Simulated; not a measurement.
# CaTeNa4Cd2Pb2, a composed functional: a self-consistent calculation at fixed positions

Program: an electronic-structure code (development build), plane waves with its own PAW datasets. The cell is a stack of two films. It was generated, and needn't be a real material.

## Input

Lengths are in Å, energies in eV and positions fractional. Keys for the starting density, mixing and convergence are left out.

```yaml
crystal:
  lattice:
    - [4.838785, 0.036128, -0.019685]
    - [2.388105, -4.134065, -0.02001]
    - [-0.052805, 0.031492, 13.00344]
  atoms:
    - { symbol: Ca, position: [0.09013, 0.002442, 0.060105] }
    - { symbol: Te, position: [0.748655, 0.701775, 0.178593] }
    - { symbol: Na, position: [0.422652, 0.406275, 0.379437] }
    - { symbol: Na, position: [0.786392, 0.728267, 0.758973] }
    - { symbol: Cd, position: [0.770512, 0.731167, 0.474414] }
    - { symbol: Cd, position: [0.119449, 0.063014, 0.857207] }
    - { symbol: Pb, position: [0.128317, 0.061142, 0.572284] }
    - { symbol: Pb, position: [0.444264, 0.404989, 0.953729] }
    - { symbol: Na, position: [0.104091, 0.083235, 0.281074] }
    - { symbol: Na, position: [0.43877, 0.406689, 0.663988] }
kpoints:
  mp_grid: { grid: [4, 4, 2], shift: [0.5, 0.0, 0.5] }
magnetization:
  spin_polarized: false
scf:
  occupations: { method: fermi_dirac }
  lower_state_search: "off"
hamiltonian:
  pseudopotentials: { kind: paw }
  xc: { exchange: b88, correlation: pbe }
basis:
  ecutwfc: 420
```

## Result

- Free energy: -55225.3000 eV per cell, -5522.5300 eV per atom (its zero depends on the PAW datasets)
- Energy extrapolated to zero smearing: -55225.2537 eV per cell
- Valence electrons: 130
- k-points at the start of the run: 16
- Spin: not polarised

Electrons near each atom are the smooth valence density's integral over a sphere (radii in Å: Ca 1.40, Te 1.40, Na 1.40, Cd 1.40, Pb 1.40). The spheres may overlap, only waves up to 11 Å⁻¹ are summed, and the values aren't ionic charges.

| Atom | Electrons |
|---|---|
| Ca 1 | 8.61 |
| Te 2 | 14.19 |
| Na 3 | 8.27 |
| Na 4 | 8.28 |
| Cd 5 | 18.74 |
| Cd 6 | 18.81 |
| Pb 7 | 12.10 |
| Pb 8 | 12.14 |
| Na 9 | 8.34 |
| Na 10 | 8.34 |

Long-wave Fourier components of the smooth valence density, as its integral over the cell times exp(-iG·r), in electrons:

| h k l | d, Å | Re | Im |
|---|---|---|---|
| 0 0 1 | 13.003 | -2.75 | 6.10 |
| 0 0 2 | 6.502 | 9.12 | 8.76 |
| 0 0 3 | 4.334 | -18.4 | 7.00 |
| 1 0 0 | 4.208 | 11.4 | -0.88 |
| 1 1 0 | 4.153 | -2.31 | -16.6 |
| 0 1 0 | 4.152 | 10.4 | 7.21 |
| 1 0 -1 | 4.009 | -9.53 | -13.8 |
| 1 0 1 | 3.998 | 15.7 | -10.7 |
| 1 1 -1 | 3.967 | 16.4 | -14.8 |
| 0 1 -1 | 3.961 | -3.76 | -15.8 |
| 0 1 1 | 3.949 | 16.6 | -4.64 |
| 1 1 1 | 3.946 | 16.8 | 4.59 |
| 1 0 -2 | 3.540 | -13.5 | -1.40 |
| 1 0 2 | 3.525 | 5.89 | -0.94 |

This state isn't known to be the ground state.
